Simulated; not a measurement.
# NiIr2H2, r2SCAN: a self-consistent calculation at fixed positions

Program: an electronic-structure code (development build), plane waves with its own PAW datasets. The cell is a known structure type with other elements put in, then strained and with its atoms displaced. It was generated, and needn't be a real material.

## Input

Lengths are in Å, energies in eV and positions fractional. Keys for the starting density, mixing and convergence are left out.

```yaml
crystal:
  lattice:
    - [3.450666, -0.058847, 0.00158]
    - [-1.776295, 2.990296, 0.050567]
    - [0.002328, 0.087357, 5.111407]
  atoms:
    - { symbol: Ni, position: [0.995981, 0.998301, 0.99661] }
    - { symbol: Ir, position: [0.341103, 0.661359, 0.20649] }
    - { symbol: Ir, position: [0.638576, 0.329144, 0.781128] }
    - { symbol: H, position: [0.333723, 0.673906, 0.430004] }
    - { symbol: H, position: [0.655725, 0.352932, 0.556078] }
kpoints:
  mp_grid: { grid: [6, 6, 4], shift: [0.5, 0.0, 0.0] }
magnetization:
  spin_polarized: false
scf:
  occupations: { method: fermi_dirac, width: 0.0475 }
  lower_state_search: "off"
hamiltonian:
  pseudopotentials: { kind: paw }
  xc: r2scan
basis:
  ecutwfc: 500
```

## Result

- Free energy: -29762.4873 eV per cell, -5952.4975 eV per atom (its zero depends on the PAW datasets)
- Energy extrapolated to zero smearing: -29762.4783 eV per cell
- Valence electrons: 54
- k-points at the start of the run: 72
- Spin: not polarised

Electrons near each atom are the smooth valence density's integral over a sphere (radii in Å: Ni 1.38, Ir 1.40, H 0.66). The spheres may overlap, only waves up to 11 Å⁻¹ are summed, and the values aren't ionic charges.

| Atom | Electrons |
|---|---|
| Ni 1 | 19.18 |
| Ir 2 | 16.74 |
| Ir 3 | 16.72 |
| H 4 | 1.50 |
| H 5 | 1.48 |

Long-wave Fourier components of the smooth valence density, as its integral over the cell times exp(-iG·r), in electrons:

| h k l | d, Å | Re | Im |
|---|---|---|---|
| 0 0 1 | 5.109 | 21.0 | 0.53 |
| 1 -1 0 | 3.025 | 5.17 | -0.14 |
| 0 1 0 | 2.958 | 2.96 | -0.08 |
| 1 0 0 | 2.936 | 1.21 | -0.42 |
| 1 -1 -1 | 2.622 | -4.37 | -0.01 |
| 0 1 1 | 2.599 | 26.0 | 1.20 |
| 1 -1 1 | 2.585 | 27.0 | 1.60 |
| 1 0 1 | 2.567 | -2.82 | -1.00 |
| 0 0 2 | 2.555 | -1.45 | -0.54 |
| 1 0 -1 | 2.526 | 24.1 | 0.30 |
| 0 1 -1 | 2.523 | -3.30 | 0.00 |
| 1 -1 -2 | 1.967 | 9.94 | -0.23 |
| 0 1 2 | 1.967 | 18.6 | 1.55 |
| 1 0 2 | 1.945 | 12.2 | 0.98 |

This state isn't known to be the ground state.
